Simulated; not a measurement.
# Na2Mn2Cl6, a composed functional: a self-consistent calculation at fixed positions

Program: an electronic-structure code (development build), plane waves with its own PAW datasets. The cell matches entry 2107213 of the Crystallography Open Database, at 1.017 times its volume per atom.

## Input

Lengths are in Å, energies in eV and positions fractional. Keys for the starting density, mixing and convergence are left out.

```yaml
crystal:
  lattice:
    - [3.31443402, 1.91359157, 6.24467329]
    - [-3.31443402, 1.91359157, 6.24467329]
    - [0.0, -3.82718315, 6.24467329]
  atoms:
    - { symbol: Na, position: [0.1449, 0.1449, 0.1449] }
    - { symbol: Na, position: [0.8551, 0.8551, 0.8551] }
    - { symbol: Mn, position: [0.3407, 0.3407, 0.3407] }
    - { symbol: Mn, position: [0.6593, 0.6593, 0.6593] }
    - { symbol: Cl, position: [0.449, 0.7169, 0.0672] }
    - { symbol: Cl, position: [0.0672, 0.449, 0.7169] }
    - { symbol: Cl, position: [0.7169, 0.0672, 0.449] }
    - { symbol: Cl, position: [0.551, 0.2831, 0.9328] }
    - { symbol: Cl, position: [0.9328, 0.551, 0.2831] }
    - { symbol: Cl, position: [0.2831, 0.9328, 0.551] }
kpoints:
  mp_grid: { grid: [4, 4, 4], shift: [0.0, 0.0, 0.0] }
magnetization:
  spin_polarized: false
scf:
  occupations: { method: fermi_dirac }
  lower_state_search: "off"
hamiltonian:
  pseudopotentials: { kind: paw }
  xc: { exchange: pbe, correlation: pbe }
total_charge: 2
basis:
  ecutwfc: 420
```

## Result

- Free energy: -17262.7455 eV per cell, -1726.2745 eV per atom (its zero depends on the PAW datasets)
- Energy extrapolated to zero smearing: -17262.4103 eV per cell
- Valence electrons: 88
- k-points at the start of the run: 14
- Spin: not polarised

Electrons near each atom are the smooth valence density's integral over a sphere (radii in Å: Na 1.40, Mn 1.40, Cl 1.28). The spheres may overlap, only waves up to 11 Å⁻¹ are summed, and the values aren't ionic charges.

| Atom | Electrons |
|---|---|
| Na 1 | 8.20 |
| Na 2 | 8.20 |
| Mn 3 | 13.75 |
| Mn 4 | 13.75 |
| Cl 5 | 6.07 |
| Cl 6 | 6.07 |
| Cl 7 | 6.07 |
| Cl 8 | 6.07 |
| Cl 9 | 6.07 |
| Cl 10 | 6.07 |

Long-wave Fourier components of the smooth valence density, as its integral over the cell times exp(-iG·r), in electrons:

| h k l | d, Å | Re | Im |
|---|---|---|---|
| 1 1 1 | 6.245 | 15.5 | 0.00 |
| 0 1 0 | 5.489 | -7.06 | 0.00 |
| 1 0 0 | 5.489 | -7.06 | 0.00 |
| 0 0 1 | 5.489 | -7.06 | 0.00 |
| 0 1 1 | 4.895 | -17.2 | 0.00 |
| 1 1 0 | 4.895 | -17.2 | 0.00 |
| 1 0 1 | 4.895 | -17.2 | 0.00 |
| 1 2 1 | 3.629 | -25.0 | 0.00 |
| 1 1 2 | 3.629 | -25.0 | 0.00 |
| 2 1 1 | 3.629 | -25.0 | 0.00 |
| 0 1 -1 | 3.314 | 24.1 | 0.00 |
| 1 0 -1 | 3.314 | 24.1 | 0.00 |
| 1 -1 0 | 3.314 | 24.1 | 0.00 |
| 2 2 1 | 3.138 | -6.84 | 0.00 |

This state isn't known to be the ground state.
